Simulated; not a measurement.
# Cl2O4Dy2, r2SCAN: a self-consistent calculation at fixed positions

Program: an electronic-structure code (development build), plane waves with its own PAW datasets. The cell is a known structure type with other elements put in, then strained and with its atoms displaced. It was generated, and needn't be a real material.

## Input

Lengths are in Å, energies in eV and positions fractional. Keys for the starting density, mixing and convergence are left out.

```yaml
crystal:
  lattice:
    - [3.156772, 3.187604, -0.00029]
    - [3.157161, -3.187989, 0.000179]
    - [0.000122, 0.000512, -6.948179]
  atoms:
    - { symbol: Cl, position: [0.242064, 0.732601, 0.197002] }
    - { symbol: Cl, position: [0.735422, 0.263666, 0.784165] }
    - { symbol: O, position: [0.47294, 0.993753, 0.344343] }
    - { symbol: O, position: [0.05051, 0.505333, 0.335941] }
    - { symbol: O, position: [0.941783, 0.499081, 0.666444] }
    - { symbol: O, position: [0.516734, 0.995905, 0.657904] }
    - { symbol: Dy, position: [0.266169, 0.744309, 0.872331] }
    - { symbol: Dy, position: [0.726207, 0.250505, 0.11083] }
kpoints:
  mp_grid: { grid: [4, 4, 3], shift: [0.5, 0.5, 0.5] }
magnetization:
  spin_polarized: false
scf:
  occupations: { method: gaussian, width: 0.0168 }
  lower_state_search: standard
hamiltonian:
  pseudopotentials: { kind: paw }
  xc: r2scan
basis:
  ecutwfc: 500
```

## Result

- Free energy: -25658.7200 eV per cell, -3207.3400 eV per atom (its zero depends on the PAW datasets)
- Energy extrapolated to zero smearing: -25658.7172 eV per cell
- Valence electrons: 78
- k-points at the start of the run: 24
- Spin: not polarised

Electrons near each atom are the smooth valence density's integral over a sphere (radii in Å: Cl 1.28, O 0.95, Dy 1.40). The spheres may overlap, only waves up to 11 Å⁻¹ are summed, and the values aren't ionic charges.

| Atom | Electrons |
|---|---|
| Cl 1 | 6.96 |
| Cl 2 | 7.13 |
| O 3 | 5.51 |
| O 4 | 5.65 |
| O 5 | 5.70 |
| O 6 | 5.59 |
| Dy 7 | 18.16 |
| Dy 8 | 18.07 |

Long-wave Fourier components of the smooth valence density, as its integral over the cell times exp(-iG·r), in electrons:

| h k l | d, Å | Re | Im |
|---|---|---|---|
| 0 0 1 | 6.948 | 17.2 | 1.66 |
| 0 1 0 | 4.487 | -1.50 | 0.50 |
| 1 0 0 | 4.486 | -4.73 | -0.24 |
| 0 1 -1 | 3.769 | 10.1 | -0.52 |
| 1 0 1 | 3.769 | 5.24 | 0.19 |
| 0 1 1 | 3.769 | -12.4 | -1.12 |
| 1 0 -1 | 3.768 | -9.31 | 0.94 |
| 0 0 2 | 3.474 | -12.7 | -0.40 |
| 1 -1 0 | 3.188 | -51.0 | -0.97 |
| 1 1 0 | 3.157 | 15.2 | 0.95 |
| 1 -1 1 | 2.898 | -11.5 | -1.24 |
| 1 -1 -1 | 2.897 | -11.0 | 0.80 |
| 1 1 1 | 2.874 | 32.4 | 2.43 |
| 1 1 -1 | 2.874 | 24.9 | 0.26 |

This state isn't known to be the ground state.
